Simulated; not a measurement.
# Cr2O2S4Nd2Se, PBE: a self-consistent calculation at fixed positions

Program: an electronic-structure code (development build), plane waves with its own PAW datasets. The cell is a crystal's, with a point defect. It was generated, and needn't be a real material.

## Input

Lengths are in Å, energies in eV and positions fractional. Keys for the starting density, mixing and convergence are left out.

```yaml
crystal:
  lattice:
    - [-0.014336, -0.014136, 3.766169]
    - [0.005283, -8.023506, 0.030283]
    - [5.795946, 0.009361, 1.86076]
  atoms:
    - { symbol: Cr, position: [0.462434, 0.506622, 0.018404] }
    - { symbol: Cr, position: [0.990987, 0.013578, 0.994174] }
    - { symbol: O, position: [0.895046, 0.944151, 0.324321] }
    - { symbol: O, position: [0.231064, 0.057832, 0.656457] }
    - { symbol: S, position: [0.565399, 0.802717, 0.911536] }
    - { symbol: S, position: [0.508292, 0.190742, 0.093009] }
    - { symbol: Nd, position: [0.283631, 0.793671, 0.479267] }
    - { symbol: Nd, position: [0.763419, 0.189439, 0.540549] }
    - { symbol: S, position: [0.957956, 0.508536, 0.263282] }
    - { symbol: S, position: [0.154109, 0.469212, 0.69288] }
    - { symbol: Se, position: [0.835856, 0.716696, 0.123508] }
kpoints:
  mp_grid: { grid: [5, 3, 3], shift: [0.5, 0.0, 0.5] }
magnetization:
  spin_polarized: false
scf:
  occupations: { method: fermi_dirac, width: 0.0438 }
  lower_state_search: "off"
hamiltonian:
  pseudopotentials: { kind: paw }
  xc: pbe
basis:
  ecutwfc: 420
```

## Result

- Free energy: -31629.7958 eV per cell, -2875.4360 eV per atom (its zero depends on the PAW datasets)
- Energy extrapolated to zero smearing: -31629.6384 eV per cell
- Valence electrons: 108
- k-points at the start of the run: 23
- Spin: not polarised

Electrons near each atom are the smooth valence density's integral over a sphere (radii in Å: Cr 1.40, O 0.95, S 1.32, Nd 1.40, Se 1.40). The spheres may overlap, only waves up to 11 Å⁻¹ are summed, and the values aren't ionic charges.

| Atom | Electrons |
|---|---|
| Cr 1 | 13.74 |
| Cr 2 | 13.72 |
| O 3 | 5.71 |
| O 4 | 5.72 |
| S 5 | 5.82 |
| S 6 | 5.39 |
| Nd 7 | 11.71 |
| Nd 8 | 11.61 |
| S 9 | 5.97 |
| S 10 | 5.30 |
| Se 11 | 16.30 |

Long-wave Fourier components of the smooth valence density, as its integral over the cell times exp(-iG·r), in electrons:

| h k l | d, Å | Re | Im |
|---|---|---|---|
| 0 1 0 | 8.023 | 8.61 | 13.7 |
| 0 0 1 | 5.803 | 13.5 | -10.3 |
| 0 1 -1 | 4.707 | -21.5 | 4.73 |
| 0 1 1 | 4.697 | 3.86 | 12.9 |
| 0 2 0 | 4.012 | 5.63 | -8.74 |
| 1 0 0 | 3.590 | 8.53 | 6.21 |
| 1 0 1 | 3.574 | 10.8 | 2.68 |
| 0 2 -1 | 3.303 | 14.5 | -10.3 |
| 0 2 1 | 3.297 | 14.9 | 0.48 |
| 1 1 0 | 3.287 | 15.5 | 5.66 |
| 1 1 1 | 3.273 | 6.02 | 11.0 |
| 1 -1 0 | 3.268 | 15.5 | -1.32 |
| 1 -1 1 | 3.257 | 27.2 | -10.0 |
| 0 0 2 | 2.901 | 23.3 | -15.3 |

This state isn't known to be the ground state.
